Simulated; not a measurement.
# FeNi, PBE +U with spin-orbit coupling: a self-consistent calculation at fixed positions

Program: an electronic-structure code (development build), plane waves with its own PAW datasets. The cell matches entry 9010017 of the Crystallography Open Database, at 1.027 times its volume per atom.

## Input

Lengths are in Å, energies in eV and positions fractional. Keys for the starting density, mixing and convergence are left out.

```yaml
crystal:
  lattice:
    - [2.555224, 0.0, 0.0]
    - [0.0, 2.555224, 0.0]
    - [0.0, 0.0, 3.613427]
  atoms:
    - { symbol: Fe, position: [0.0, 0.0, 0.0], spin: 4, spin_axis: [0.0, 0.0, 1.0] }
    - { symbol: Ni, position: [0.5, 0.5, 0.5], spin: 2, spin_axis: [0.0, 0.0, 1.0] }
kpoints:
  mp_grid: { grid: [7, 7, 5], shift: [0.5, 0.5, 0.0] }
magnetization:
  noncollinear: true
  spin_orbit: true
scf:
  occupations: { method: fermi_dirac }
hamiltonian:
  pseudopotentials: { kind: paw_fr }
  xc: pbe
  hubbard:
    projectors: all-electron-ortho-atomic
    sites:
      - { species: Fe, l: d, u_eff: 2.6 }
      - { species: Ni, l: d, u_eff: 2.17 }
basis:
  ecutwfc: 420
```

## Result

- Free energy: -10318.2223 eV per cell, -5159.1111 eV per atom (its zero depends on the PAW datasets)
- Energy extrapolated to zero smearing: -10318.2040 eV per cell
- Valence electrons: 34
- k-points at the start of the run: 30
- Spin: spinor wavefunctions
- Total spin moment of the cell: about (0.0, 0.0, 3.4) μB

Electrons near each atom are the smooth valence density's integral over a sphere (radii in Å: Fe 1.40, Ni 1.38). The spheres may overlap, only waves up to 11 Å⁻¹ are summed, and the values aren't ionic charges. The spin moments are the program's own, under a smooth weight round each atom that overlaps its neighbours', so an atom can show some of a neighbour's spin and they needn't add up to the total.

| Atom | Electrons | Spin moment (x, y, z), μB |
|---|---|---|
| Fe 1 | 15.81 | 0.00, 0.00, 2.84 |
| Ni 2 | 17.94 | 0.00, 0.00, 0.58 |

Eigenvalues of the Hubbard occupation matrices (spin and orbital together):

- Fe 1 3d: 0.20 0.22 0.35 0.38 0.64 0.96 0.97 0.97 0.98 0.98
- Ni 2 3d: 0.72 0.78 0.86 0.87 0.92 0.95 0.95 0.95 0.96 0.96

Long-wave Fourier components of the smooth valence density, as its integral over the cell times exp(-iG·r), in electrons:

| h k l | d, Å | Re | Im |
|---|---|---|---|
| 0 0 1 | 3.613 | -2.23 | 0.00 |
| 0 1 0 | 2.555 | -2.25 | 0.00 |
| 1 0 0 | 2.555 | -2.25 | 0.00 |
| 0 1 1 | 2.086 | 19.5 | 0.00 |
| 0 1 -1 | 2.086 | 19.5 | 0.00 |
| 1 0 1 | 2.086 | 19.5 | 0.00 |
| 1 0 -1 | 2.086 | 19.5 | 0.00 |
| 1 1 0 | 1.807 | 17.0 | 0.00 |
| 1 -1 0 | 1.807 | 17.0 | 0.00 |
| 0 0 2 | 1.807 | 17.1 | 0.00 |
| 1 1 1 | 1.616 | -1.96 | 0.00 |
| 1 1 -1 | 1.616 | -1.96 | 0.00 |
| 1 -1 1 | 1.616 | -1.96 | 0.00 |
| 1 -1 -1 | 1.616 | -1.96 | 0.00 |

This state isn't known to be the ground state.
